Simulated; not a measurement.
# Nb4Rh4Ge4, BLYP: a self-consistent calculation at fixed positions

Program: an electronic-structure code (development build), plane waves with its own PAW datasets. The cell is disordered. It was generated, and needn't be a real material.

## Input

Lengths are in Å, energies in eV and positions fractional. Keys for the starting density, mixing and convergence are left out.

```yaml
crystal:
  lattice:
    - [5.997736, 0.291172, -0.550605]
    - [0.954298, 5.419987, 0.315343]
    - [0.469937, 1.513355, 5.887229]
  atoms:
    - { symbol: Nb, position: [0.556265, 0.745492, 0.681197] }
    - { symbol: Nb, position: [0.174608, 0.935997, 0.861782] }
    - { symbol: Nb, position: [0.96297, 0.414722, 0.887289] }
    - { symbol: Nb, position: [0.952157, 0.859177, 0.506037] }
    - { symbol: Rh, position: [0.756746, 0.431348, 0.458961] }
    - { symbol: Rh, position: [0.710878, 0.096052, 0.807634] }
    - { symbol: Rh, position: [0.890995, 0.728261, 0.13767] }
    - { symbol: Rh, position: [0.32579, 0.859317, 0.286351] }
    - { symbol: Ge, position: [0.373012, 0.40276, 0.617867] }
    - { symbol: Ge, position: [0.528514, 0.560302, 0.107178] }
    - { symbol: Ge, position: [0.167608, 0.221464, 0.430311] }
    - { symbol: Ge, position: [0.384141, 0.250708, 0.009329] }
kpoints:
  mp_grid: { grid: [3, 4, 3], shift: [0.5, 0.5, 0.5] }
magnetization:
  spin_polarized: false
scf:
  occupations: { method: fermi_dirac, width: 0.1042 }
  lower_state_search: "off"
hamiltonian:
  pseudopotentials: { kind: paw }
  xc: blyp
basis:
  ecutwfc: 420
```

## Result

- Free energy: -61143.4764 eV per cell, -5095.2897 eV per atom (its zero depends on the PAW datasets)
- Energy extrapolated to zero smearing: -61143.3004 eV per cell
- Valence electrons: 176
- k-points at the start of the run: 18
- Spin: not polarised

Electrons near each atom are the smooth valence density's integral over a sphere (radii in Å: Nb 1.40, Rh 1.40, Ge 1.40). The spheres may overlap, only waves up to 11 Å⁻¹ are summed, and the values aren't ionic charges.

| Atom | Electrons |
|---|---|
| Nb 1 | 11.83 |
| Nb 2 | 11.78 |
| Nb 3 | 11.59 |
| Nb 4 | 11.62 |
| Rh 5 | 16.81 |
| Rh 6 | 16.84 |
| Rh 7 | 16.68 |
| Rh 8 | 16.75 |
| Ge 9 | 13.77 |
| Ge 10 | 13.65 |
| Ge 11 | 13.51 |
| Ge 12 | 13.69 |

Long-wave Fourier components of the smooth valence density, as the integral over the cell of the density times exp(-iG·r), in electrons:

| h k l | d, Å | Re | Im |
|---|---|---|---|
| 1 0 0 | 5.875 | -6.79 | -0.44 |
| 0 0 1 | 5.776 | -1.27 | 4.27 |
| 0 1 0 | 5.101 | -6.29 | 1.69 |
| 0 1 1 | 4.628 | 22.7 | 11.1 |
| 1 1 0 | 4.371 | 1.51 | -9.28 |
| 1 0 -1 | 4.275 | 4.16 | 4.84 |
| 1 0 1 | 3.978 | -15.4 | -2.44 |
| 1 1 1 | 3.927 | -23.8 | 16.6 |
| 1 -1 0 | 3.482 | 20.2 | -18.4 |
| 1 -1 -1 | 3.400 | 15.3 | 0.19 |
| 0 1 -1 | 3.331 | -14.1 | -2.25 |
| 1 1 -1 | 3.165 | 10.7 | 9.57 |
| 0 1 2 | 2.950 | 3.47 | -0.44 |
| 2 0 0 | 2.937 | -6.24 | 19.3 |

This state isn't known to be the ground state.
